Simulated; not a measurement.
# Cr2O6Ca2, r2SCAN +U: a self-consistent calculation at fixed positions

Program: an electronic-structure code (development build), plane waves with its own PAW datasets. The cell is a known structure type with other elements put in, at an estimated volume. It was generated, and needn't be a real material.

## Input

Lengths are in Å, energies in eV and positions fractional. Keys for the starting density, mixing and convergence are left out.

```yaml
crystal:
  lattice:
    - [0.0, 3.88507978, 3.88507978]
    - [3.88507978, 0.0, 3.88507978]
    - [3.88507978, 3.88507978, 0.0]
  atoms:
    - { symbol: Cr, position: [0.0, 0.0, 0.0], spin: 2.0 }
    - { symbol: Cr, position: [0.5, 0.5, 0.5], spin: -2.0 }
    - { symbol: O, position: [0.75, 0.25, 0.25] }
    - { symbol: O, position: [0.25, 0.75, 0.75] }
    - { symbol: O, position: [0.25, 0.75, 0.25] }
    - { symbol: O, position: [0.75, 0.25, 0.75] }
    - { symbol: O, position: [0.25, 0.25, 0.75] }
    - { symbol: O, position: [0.75, 0.75, 0.25] }
    - { symbol: Ca, position: [0.25, 0.25, 0.25] }
    - { symbol: Ca, position: [0.75, 0.75, 0.75] }
kpoints:
  mp_grid: { grid: [4, 4, 4], shift: [0.0, 0.0, 0.0] }
magnetization:
  spin_polarized: true
scf:
  occupations: { method: fermi_dirac, width: 0.022 }
hamiltonian:
  pseudopotentials: { kind: paw }
  xc: r2scan
  hubbard:
    projectors: all-electron-ortho-atomic
    sites: [{ species: Cr, l: d, u_eff: 5.96 }]
basis:
  ecutwfc: 500
```

## Result

- Free energy: -13821.4497 eV per cell, -1382.1450 eV per atom (its zero depends on the PAW datasets)
- Energy extrapolated to zero smearing: -13821.4410 eV per cell
- Valence electrons: 84
- k-points at the start of the run: 8
- Spin: collinear
- Total spin moment of the cell: about 2.0 μB

Electrons near each atom are the smooth valence density's integral over a sphere (radii in Å: Cr 1.40, O 0.95, Ca 1.40). The spheres may overlap, only waves up to 11 Å⁻¹ are summed, and the values aren't ionic charges. The spin moments are the program's own, from other spheres that don't overlap.

| Atom | Electrons | Spin moment, μB |
|---|---|---|
| Cr 1 | 14.33 | 2.42 |
| Cr 2 | 14.31 | -2.35 |
| O 3 | 5.70 | 0.30 |
| O 4 | 5.70 | 0.30 |
| O 5 | 5.70 | 0.30 |
| O 6 | 5.70 | 0.30 |
| O 7 | 5.70 | 0.30 |
| O 8 | 5.70 | 0.30 |
| Ca 9 | 8.29 | -0.01 |
| Ca 10 | 8.29 | -0.01 |

Long-wave Fourier components of the smooth valence density, as the integral over the cell of the density times exp(-iG·r), in electrons:

| h k l | d, Å | Re | Im |
|---|---|---|---|
| 0 1 0 | 4.486 | 0.03 | 0.00 |
| 1 0 0 | 4.486 | 0.03 | 0.00 |
| 0 0 1 | 4.486 | 0.03 | 0.00 |
| 1 1 1 | 4.486 | 0.03 | 0.00 |
| 1 1 0 | 3.885 | 18.0 | 0.00 |
| 0 1 1 | 3.885 | 18.0 | 0.00 |
| 1 0 1 | 3.885 | 18.0 | 0.00 |
| 1 -1 0 | 2.747 | 19.1 | 0.00 |
| 1 2 1 | 2.747 | 19.1 | 0.00 |
| 2 1 1 | 2.747 | 19.1 | 0.00 |
| 0 1 -1 | 2.747 | 19.1 | 0.00 |
| 1 0 -1 | 2.747 | 19.1 | 0.00 |
| 1 1 2 | 2.747 | 19.1 | 0.00 |
| 1 2 0 | 2.343 | 0.02 | 0.00 |

This state isn't known to be the ground state.
